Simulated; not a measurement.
# Cr6Sb6, PBE: a self-consistent calculation at fixed positions

Program: an electronic-structure code (development build), plane waves with its own PAW datasets. The cell is a slab in vacuum. It was generated, and needn't be a real material.

## Input

Lengths are in Å, energies in eV and positions fractional. Keys for the starting density, mixing and convergence are left out.

```yaml
crystal:
  lattice:
    - [6.75022, 0.0, 0.0]
    - [1.204368, 3.847989, 0.0]
    - [0.0, 0.0, 24.73230369]
  atoms:
    - { symbol: Cr, position: [0.083469, 0.10171, 0.35730774] }
    - { symbol: Cr, position: [0.391449, 0.469028, 0.47484696] }
    - { symbol: Cr, position: [0.694199, 0.813767, 0.5959189] }
    - { symbol: Cr, position: [0.731368, 0.260414, 0.4154364] }
    - { symbol: Cr, position: [0.049592, 0.613009, 0.53691127] }
    - { symbol: Cr, position: [0.333038, 0.988714, 0.65631993] }
    - { symbol: Sb, position: [0.353401, 0.445667, 0.36676268] }
    - { symbol: Sb, position: [0.662912, 0.813392, 0.48527082] }
    - { symbol: Sb, position: [0.967866, 0.176634, 0.6032439] }
    - { symbol: Sb, position: [0.81743, 0.740508, 0.34368008] }
    - { symbol: Sb, position: [0.118376, 0.088919, 0.46513902] }
    - { symbol: Sb, position: [0.419049, 0.454504, 0.58601229] }
kpoints:
  mp_grid: { grid: [3, 5, 1], shift: [0.5, 0.5, 0.0] }
magnetization:
  spin_polarized: false
scf:
  occupations: { method: gaussian, width: 0.0216 }
  lower_state_search: "off"
hamiltonian:
  pseudopotentials: { kind: paw }
  xc: pbe
efield:
  axis: 3
  dipole_correction: true
basis:
  ecutwfc: 420
```

## Result

- Free energy: -59163.5962 eV per cell, -4930.2997 eV per atom (its zero depends on the PAW datasets)
- Energy extrapolated to zero smearing: -59163.5926 eV per cell
- Valence electrons: 174
- k-points at the start of the run: 8
- Spin: not polarised

Electrons near each atom are the smooth valence density's integral over a sphere (radii in Å: Cr 1.40, Sb 1.40). The spheres may overlap, only waves up to 11 Å⁻¹ are summed, and the values aren't ionic charges.

| Atom | Electrons |
|---|---|
| Cr 1 | 13.33 |
| Cr 2 | 13.51 |
| Cr 3 | 13.32 |
| Cr 4 | 13.43 |
| Cr 5 | 13.47 |
| Cr 6 | 13.02 |
| Sb 7 | 13.17 |
| Sb 8 | 13.26 |
| Sb 9 | 13.26 |
| Sb 10 | 13.14 |
| Sb 11 | 13.25 |
| Sb 12 | 13.25 |

Long-wave Fourier components of the smooth valence density, as the integral over the cell of the density times exp(-iG·r), in electrons:

| h k l | d, Å | Re | Im |
|---|---|---|---|
| 0 0 1 | 24.732 | -139 | -8.84 |
| 0 0 2 | 12.366 | 59.4 | 7.83 |
| 0 0 3 | 8.244 | 12.5 | 2.54 |
| 1 0 0 | 6.442 | 2.74 | -4.50 |
| 1 0 1 | 6.234 | 5.05 | -6.99 |
| 1 0 -1 | 6.234 | -7.50 | 11.6 |
| 0 0 4 | 6.183 | -38.4 | -11.5 |
| 1 0 2 | 5.713 | -6.88 | 10.2 |
| 1 0 -2 | 5.713 | 3.03 | -6.37 |
| 1 0 3 | 5.076 | 1.07 | 0.50 |
| 1 0 -3 | 5.076 | 6.50 | -6.15 |
| 0 0 5 | 4.947 | 20.1 | 8.30 |
| 1 0 4 | 4.461 | 5.32 | -18.6 |
| 1 0 -4 | 4.461 | -10.6 | 13.1 |

This state isn't known to be the ground state. Spin polarisation was switched off, and a magnetic state may lie much lower.
